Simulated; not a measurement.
# TeO2Mo2, r2SCAN: a self-consistent calculation at fixed positions

Program: an electronic-structure code (development build), plane waves with its own PAW datasets. The cell is a known structure type with other elements put in, then strained and with its atoms displaced. It was generated, and needn't be a real material.

## Input

Lengths are in Å, energies in eV and positions fractional. Keys for the starting density, mixing and convergence are left out.

```yaml
crystal:
  lattice:
    - [0.017069, 3.719939, 0.050501]
    - [3.775318, 0.017069, -0.046872]
    - [1.970447, 1.788501, -5.996934]
  atoms:
    - { symbol: Te, position: [0.025718, 0.03039, 0.979553] }
    - { symbol: O, position: [0.227399, 0.75852, 0.507497] }
    - { symbol: O, position: [0.765168, 0.254877, 0.484623] }
    - { symbol: Mo, position: [0.338492, 0.364501, 0.321087] }
    - { symbol: Mo, position: [0.677101, 0.648677, 0.683065] }
kpoints:
  mp_grid: { grid: [5, 5, 3], shift: [0.5, 0.5, 0.5] }
magnetization:
  spin_polarized: false
scf:
  occupations: { method: fermi_dirac }
  lower_state_search: "off"
hamiltonian:
  pseudopotentials: { kind: paw }
  xc: r2scan
basis:
  ecutwfc: 500
```

## Result

- Free energy: -18064.2068 eV per cell, -3612.8414 eV per atom (its zero depends on the PAW datasets)
- Energy extrapolated to zero smearing: -18064.0992 eV per cell
- Valence electrons: 56
- k-points at the start of the run: 38
- Spin: not polarised

Electrons near each atom are the smooth valence density's integral over a sphere (radii in Å: Te 1.40, O 0.95, Mo 1.40). The spheres may overlap, only waves up to 11 Å⁻¹ are summed, and the values aren't ionic charges.

| Atom | Electrons |
|---|---|
| Te 1 | 14.06 |
| O 2 | 5.71 |
| O 3 | 5.71 |
| Mo 4 | 12.42 |
| Mo 5 | 12.41 |

Long-wave Fourier components of the smooth valence density, as its integral over the cell times exp(-iG·r), in electrons:

| h k l | d, Å | Re | Im |
|---|---|---|---|
| 0 0 1 | 5.996 | -7.35 | 1.62 |
| 0 1 1 | 3.626 | 2.03 | -0.23 |
| 1 0 0 | 3.579 | 3.11 | -1.27 |
| 0 1 0 | 3.575 | -0.53 | -1.59 |
| 1 0 1 | 3.525 | -0.23 | 0.27 |
| 0 0 2 | 2.998 | 8.07 | 3.10 |
| 0 1 2 | 2.779 | 23.9 | -0.36 |
| 1 0 -1 | 2.760 | 20.6 | -2.96 |
| 0 1 -1 | 2.711 | 21.8 | -3.06 |
| 1 0 2 | 2.687 | 21.3 | -0.21 |
| 1 1 1 | 2.662 | 13.5 | -3.32 |
| 1 -1 0 | 2.636 | 13.5 | -0.40 |
| 1 -1 -1 | 2.447 | 8.13 | -0.47 |
| 1 1 0 | 2.434 | 10.2 | -2.34 |

This state isn't known to be the ground state.
